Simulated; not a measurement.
# BPd3Br, r2SCAN: a self-consistent calculation at fixed positions

Program: an electronic-structure code (development build), plane waves with its own PAW datasets. The cell is a known structure type with other elements put in, at an estimated volume. It was generated, and needn't be a real material.

## Input

Lengths are in Å, energies in eV and positions fractional. Keys for the starting density, mixing and convergence are left out.

```yaml
crystal:
  lattice:
    - [4.20735951, 0.0, 0.0]
    - [0.0, 4.20735951, 0.0]
    - [0.0, 0.0, 4.20735951]
  atoms:
    - { symbol: B, position: [0.5, 0.5, 0.5] }
    - { symbol: Pd, position: [0.0, 0.5, 0.5] }
    - { symbol: Pd, position: [0.5, 0.0, 0.5] }
    - { symbol: Pd, position: [0.5, 0.5, 0.0] }
    - { symbol: Br, position: [0.0, 0.0, 0.0] }
kpoints:
  mp_grid: { grid: [4, 4, 4], shift: [0.0, 0.0, 0.0] }
magnetization:
  spin_polarized: false
scf:
  occupations: { method: gaussian, width: 0.0151 }
  lower_state_search: "off"
hamiltonian:
  pseudopotentials: { kind: paw }
  xc: r2scan
basis:
  ecutwfc: 500
```

## Result

- Free energy: -23906.3212 eV per cell, -4781.2642 eV per atom (its zero depends on the PAW datasets)
- Energy extrapolated to zero smearing: -23906.3208 eV per cell
- Valence electrons: 64
- k-points at the start of the run: 10
- Spin: not polarised

Electrons near each atom are the smooth valence density's integral over a sphere (radii in Å: B 1.15, Pd 1.40, Br 1.40). The spheres may overlap, only waves up to 11 Å⁻¹ are summed, and the values aren't ionic charges.

| Atom | Electrons |
|---|---|
| B 1 | 3.26 |
| Pd 2 | 17.43 |
| Pd 3 | 17.43 |
| Pd 4 | 17.43 |
| Br 5 | 6.06 |

Long-wave Fourier components of the smooth valence density, as its integral over the cell times exp(-iG·r), in electrons:

| h k l | d, Å | Re | Im |
|---|---|---|---|
| 0 0 1 | 4.207 | -11.9 | 0.00 |
| 0 1 0 | 4.207 | -11.9 | 0.00 |
| 1 0 0 | 4.207 | -11.9 | 0.00 |
| 0 1 1 | 2.975 | -7.50 | 0.00 |
| 0 1 -1 | 2.975 | -7.50 | 0.00 |
| 1 0 1 | 2.975 | -7.50 | 0.00 |
| 1 0 -1 | 2.975 | -7.50 | 0.00 |
| 1 1 0 | 2.975 | -7.50 | 0.00 |
| 1 -1 0 | 2.975 | -7.50 | 0.00 |
| 1 1 1 | 2.429 | 29.5 | 0.00 |
| 1 1 -1 | 2.429 | 29.5 | 0.00 |
| 1 -1 1 | 2.429 | 29.5 | 0.00 |
| 1 -1 -1 | 2.429 | 29.5 | 0.00 |
| 0 0 2 | 2.104 | 25.5 | 0.00 |

This state isn't known to be the ground state.
